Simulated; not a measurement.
# Li4Ca2, PBE: a self-consistent calculation at fixed positions

Program: an electronic-structure code (development build), plane waves with its own PAW datasets. The cell is strained, with displaced atoms. It was generated, and needn't be a real material.

## Input

Lengths are in Å, energies in eV and positions fractional. Keys for the starting density, mixing and convergence are left out.

```yaml
crystal:
  lattice:
    - [-0.016998, 4.396613, 4.359133]
    - [4.413541, -0.029907, 4.372042]
    - [4.427195, 4.423176, -0.043561]
  atoms:
    - { symbol: Li, position: [0.628302, 0.610788, 0.620493] }
    - { symbol: Li, position: [0.133772, 0.615502, 0.620972] }
    - { symbol: Li, position: [0.635187, 0.630012, 0.140428] }
    - { symbol: Li, position: [0.6299, 0.146542, 0.607131] }
    - { symbol: Ca, position: [0.979413, 0.008437, 0.980283] }
    - { symbol: Ca, position: [0.270396, 0.267134, 0.206815] }
kpoints:
  mp_grid: { grid: [4, 4, 4], shift: [0.5, 0.5, 0.5] }
magnetization:
  spin_polarized: false
scf:
  occupations: { method: fermi_dirac }
  lower_state_search: "off"
hamiltonian:
  pseudopotentials: { kind: paw }
  xc: pbe
basis:
  ecutwfc: 420
```

## Result

- Free energy: -4452.5216 eV per cell, -742.0869 eV per atom (its zero depends on the PAW datasets)
- Energy extrapolated to zero smearing: -4452.4528 eV per cell
- Valence electrons: 32
- k-points at the start of the run: 32
- Spin: not polarised

Electrons near each atom are the smooth valence density's integral over a sphere (radii in Å: Li 1.40, Ca 1.40). The spheres may overlap, only waves up to 11 Å⁻¹ are summed, and the values aren't ionic charges.

| Atom | Electrons |
|---|---|
| Li 1 | 2.48 |
| Li 2 | 2.47 |
| Li 3 | 2.48 |
| Li 4 | 2.48 |
| Ca 5 | 8.31 |
| Ca 6 | 8.32 |

Long-wave Fourier components of the smooth valence density, as its integral over the cell times exp(-iG·r), in electrons:

| h k l | d, Å | Re | Im |
|---|---|---|---|
| 0 0 1 | 5.129 | 5.89 | -3.52 |
| 0 1 0 | 5.107 | 3.01 | -5.10 |
| 1 0 0 | 5.088 | 3.33 | -3.11 |
| 1 1 1 | 5.061 | 3.34 | 6.39 |
| 0 1 1 | 4.429 | 0.89 | -0.67 |
| 1 0 1 | 4.425 | 0.48 | 0.75 |
| 1 1 0 | 4.387 | 0.48 | 2.20 |
| 0 1 -1 | 3.135 | 11.0 | -2.61 |
| 1 -1 0 | 3.131 | 11.3 | 0.67 |
| 1 1 2 | 3.129 | 11.0 | 4.02 |
| 1 0 -1 | 3.128 | 11.0 | -2.43 |
| 1 2 1 | 3.106 | 11.3 | 0.19 |
| 2 1 1 | 3.095 | 11.0 | 0.60 |
| 1 0 2 | 2.677 | 5.03 | 8.80 |

This state isn't known to be the ground state.
